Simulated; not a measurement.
# Ba2Cd2Sb2F2, RPBE: a self-consistent calculation at fixed positions

Program: an electronic-structure code (development build), plane waves with its own PAW datasets. The cell is strained, with displaced atoms. It was generated, and needn't be a real material.

## Input

Lengths are in Å, energies in eV and positions fractional. Keys for the starting density, mixing and convergence are left out.

```yaml
crystal:
  lattice:
    - [4.570261, -0.01537, -0.009611]
    - [-0.01537, 4.575649, -0.002335]
    - [-0.020443, -0.004967, 9.636187]
  atoms:
    - { symbol: Ba, position: [0.269554, 0.262203, 0.356591] }
    - { symbol: Ba, position: [0.753892, 0.771079, 0.651379] }
    - { symbol: Cd, position: [0.223544, 0.753506, 0.003807] }
    - { symbol: Cd, position: [0.76887, 0.240787, 0.007841] }
    - { symbol: Sb, position: [0.189342, 0.252494, 0.830929] }
    - { symbol: Sb, position: [0.753547, 0.750198, 0.193353] }
    - { symbol: F, position: [0.226919, 0.736982, 0.516144] }
    - { symbol: F, position: [0.767602, 0.207865, 0.505679] }
kpoints:
  mp_grid: { grid: [4, 4, 2], shift: [0.0, 0.5, 0.0] }
magnetization:
  spin_polarized: false
scf:
  occupations: { method: cold, width: 0.1028 }
  lower_state_search: "off"
hamiltonian:
  pseudopotentials: { kind: paw }
  xc: rpbe
basis:
  ecutwfc: 420
```

## Result

- Free energy: -43059.0257 eV per cell, -5382.3782 eV per atom (its zero depends on the PAW datasets)
- Energy extrapolated to zero smearing: -43059.0257 eV per cell
- Valence electrons: 104
- k-points at the start of the run: 16
- Spin: not polarised

Electrons near each atom are the smooth valence density's integral over a sphere (radii in Å: Ba 1.40, Cd 1.40, Sb 1.40, F 0.96). The spheres may overlap, only waves up to 11 Å⁻¹ are summed, and the values aren't ionic charges.

| Atom | Electrons |
|---|---|
| Ba 1 | 7.36 |
| Ba 2 | 7.39 |
| Cd 3 | 18.79 |
| Cd 4 | 18.84 |
| Sb 5 | 13.30 |
| Sb 6 | 13.23 |
| F 7 | 6.71 |
| F 8 | 6.72 |

Long-wave Fourier components of the smooth valence density, as its integral over the cell times exp(-iG·r), in electrons:

| h k l | d, Å | Re | Im |
|---|---|---|---|
| 0 0 1 | 9.636 | 25.8 | -1.10 |
| 0 0 2 | 4.818 | 27.4 | -1.69 |
| 0 1 0 | 4.576 | 2.65 | 0.21 |
| 1 0 0 | 4.570 | 10.4 | 1.04 |
| 1 0 -1 | 4.136 | -6.43 | -4.95 |
| 0 1 -1 | 4.135 | -10.9 | -2.15 |
| 0 1 1 | 4.132 | 10.7 | -0.76 |
| 1 0 1 | 4.122 | 17.1 | 3.06 |
| 1 0 -2 | 3.323 | -18.2 | -4.68 |
| 0 1 -2 | 3.320 | -20.2 | -1.41 |
| 0 1 2 | 3.316 | 24.5 | -3.50 |
| 1 0 2 | 3.309 | 25.2 | -1.00 |
| 1 -1 0 | 3.244 | -12.9 | 5.32 |
| 1 1 0 | 3.223 | 13.4 | 1.55 |

This state isn't known to be the ground state.
